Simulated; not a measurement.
# S4Cr4Sb2, ωPBEh: a self-consistent calculation at fixed positions

Program: an electronic-structure code (development build), plane waves with its own PAW datasets. The cell is a known structure type with other elements put in, then strained and with its atoms displaced. It was generated, and needn't be a real material.

## Input

Lengths are in Å, energies in eV and positions fractional. Keys for the starting density, mixing and convergence are left out.

```yaml
crystal:
  lattice:
    - [6.328469, -0.08147, -0.042027]
    - [-0.03983, 3.116997, 0.007708]
    - [-2.480046, 0.053018, 8.888633]
  atoms:
    - { symbol: S, position: [0.281621, 0.160469, 0.976231] }
    - { symbol: S, position: [0.703731, 0.77253, 0.015655] }
    - { symbol: Cr, position: [0.685288, 0.276981, 0.47332] }
    - { symbol: Cr, position: [0.327441, 0.725292, 0.50067] }
    - { symbol: Sb, position: [0.957331, 0.225897, 0.326461] }
    - { symbol: Sb, position: [0.010481, 0.685119, 0.671002] }
    - { symbol: S, position: [0.504282, 0.2743, 0.712803] }
    - { symbol: S, position: [0.484362, 0.798973, 0.297198] }
    - { symbol: Cr, position: [0.90598, 0.243842, 0.880026] }
    - { symbol: Cr, position: [0.080742, 0.674283, 0.093811] }
kpoints:
  mp_grid: { grid: [2, 4, 1], shift: [0, 0, 0] }
magnetization:
  spin_polarized: false
scf:
  occupations: { method: fermi_dirac, width: 0.0643 }
hamiltonian:
  pseudopotentials: { kind: paw }
  xc: wpbeh
total_charge: 2
basis:
  ecutwfc: 420
```

## Result

The hybrid ran on the mesh above. Its free energy and density were then corrected to a 3×6×2 mesh, by adding the change that a PBE run showed between the two meshes.

- Free energy: -30111.7895 eV per cell, -3011.1789 eV per atom (its zero depends on the PAW datasets)
- Valence electrons: 108
- k-points at the start of the run: 6
- Spin: not polarised

Electrons near each atom are the smooth valence density's integral over a sphere (radii in Å: S 1.32, Cr 1.40, Sb 1.40). The spheres may overlap, only waves up to 11 Å⁻¹ are summed, and the values aren't ionic charges.

| Atom | Electrons |
|---|---|
| S 1 | 5.17 |
| S 2 | 5.11 |
| Cr 3 | 13.39 |
| Cr 4 | 13.12 |
| Sb 5 | 13.01 |
| Sb 6 | 13.04 |
| S 7 | 5.07 |
| S 8 | 5.25 |
| Cr 9 | 13.41 |
| Cr 10 | 13.32 |

Long-wave Fourier components of the smooth valence density, as its integral over the cell times exp(-iG·r), in electrons:

| h k l | d, Å | Re | Im |
|---|---|---|---|
| 0 0 1 | 8.872 | -10.7 | -0.16 |
| 1 0 0 | 6.083 | 23.5 | 3.43 |
| 1 0 -1 | 5.819 | 17.3 | -3.38 |
| 1 0 1 | 4.476 | 13.0 | 0.58 |
| 0 0 2 | 4.436 | 15.4 | 5.15 |
| 1 0 -2 | 4.172 | 3.28 | -0.79 |
| 1 0 2 | 3.191 | -24.6 | -4.19 |
| 2 0 -1 | 3.156 | 10.8 | -5.23 |
| 0 1 0 | 3.116 | -7.15 | -1.40 |
| 2 0 0 | 3.042 | 14.0 | 4.98 |
| 1 0 -3 | 3.004 | 16.0 | -0.49 |
| 0 0 3 | 2.957 | 0.81 | -5.90 |
| 0 1 1 | 2.944 | 1.88 | -1.94 |
| 0 1 -1 | 2.936 | 2.65 | 2.60 |

This state isn't known to be the ground state.
